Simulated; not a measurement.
# SmIn3, r2SCAN: a self-consistent calculation at fixed positions

Program: an electronic-structure code (development build), plane waves with its own PAW datasets. The cell is strained, with displaced atoms. It was generated, and needn't be a real material.

## Input

Lengths are in Å, energies in eV and positions fractional. Keys for the starting density, mixing and convergence are left out.

```yaml
crystal:
  lattice:
    - [4.743522, -0.003443, -0.050784]
    - [-0.003443, 4.521627, -0.052613]
    - [-0.050784, -0.052613, 4.687387]
  atoms:
    - { symbol: Sm, position: [0.012273, 0.007874, 0.007241], spin: 5.0 }
    - { symbol: In, position: [0.990497, 0.482164, 0.512724], spin: 0.0 }
    - { symbol: In, position: [0.502485, 0.031505, 0.502546], spin: 0.0 }
    - { symbol: In, position: [0.518564, 0.494977, 0.97523], spin: 0.0 }
kpoints:
  mp_grid: { grid: [4, 4, 4], shift: [0.5, 0.5, 0.0] }
magnetization:
  spin_polarized: true
scf:
  occupations: { method: fermi_dirac }
hamiltonian:
  pseudopotentials: { kind: paw }
  xc: r2scan
basis:
  ecutwfc: 500
```

## Result

- Free energy: -25095.5769 eV per cell, -6273.8942 eV per atom (its zero depends on the PAW datasets)
- Energy extrapolated to zero smearing: -25095.5124 eV per cell
- Valence electrons: 55
- k-points at the start of the run: 32
- Spin: collinear
- Total spin moment of the cell: about 5.9 μB

Electrons near each atom are the smooth valence density's integral over a sphere (radii in Å: Sm 1.40, In 1.40). The spheres may overlap, only waves up to 11 Å⁻¹ are summed, and the values aren't ionic charges. The spin moments are the program's own, from other spheres that don't overlap.

| Atom | Electrons | Spin moment, μB |
|---|---|---|
| Sm 1 | 13.79 | 5.62 |
| In 2 | 11.49 | 0.02 |
| In 3 | 11.48 | 0.01 |
| In 4 | 11.49 | 0.01 |

Long-wave Fourier components of the smooth valence density, as its integral over the cell times exp(-iG·r), in electrons:

| h k l | d, Å | Re | Im |
|---|---|---|---|
| 1 0 0 | 4.743 | 1.95 | 1.01 |
| 0 0 1 | 4.686 | 1.82 | 1.98 |
| 0 1 0 | 4.521 | 1.69 | -3.96 |
| 1 0 -1 | 3.370 | 1.68 | 0.78 |
| 1 0 1 | 3.298 | 1.17 | -1.56 |
| 0 1 -1 | 3.291 | 1.29 | 4.00 |
| 1 -1 0 | 3.275 | 1.26 | -2.50 |
| 1 1 0 | 3.269 | 1.42 | -1.55 |
| 0 1 1 | 3.217 | 1.46 | -0.41 |
| 1 1 -1 | 2.722 | 27.9 | -1.91 |
| 1 -1 1 | 2.687 | 27.9 | -0.29 |
| 1 -1 -1 | 2.682 | 27.6 | -0.37 |
| 1 1 1 | 2.643 | 27.3 | -1.73 |
| 2 0 0 | 2.371 | 24.1 | -1.86 |

This state isn't known to be the ground state. An open f shell has many self-consistent states, and a run often ends in a higher one.
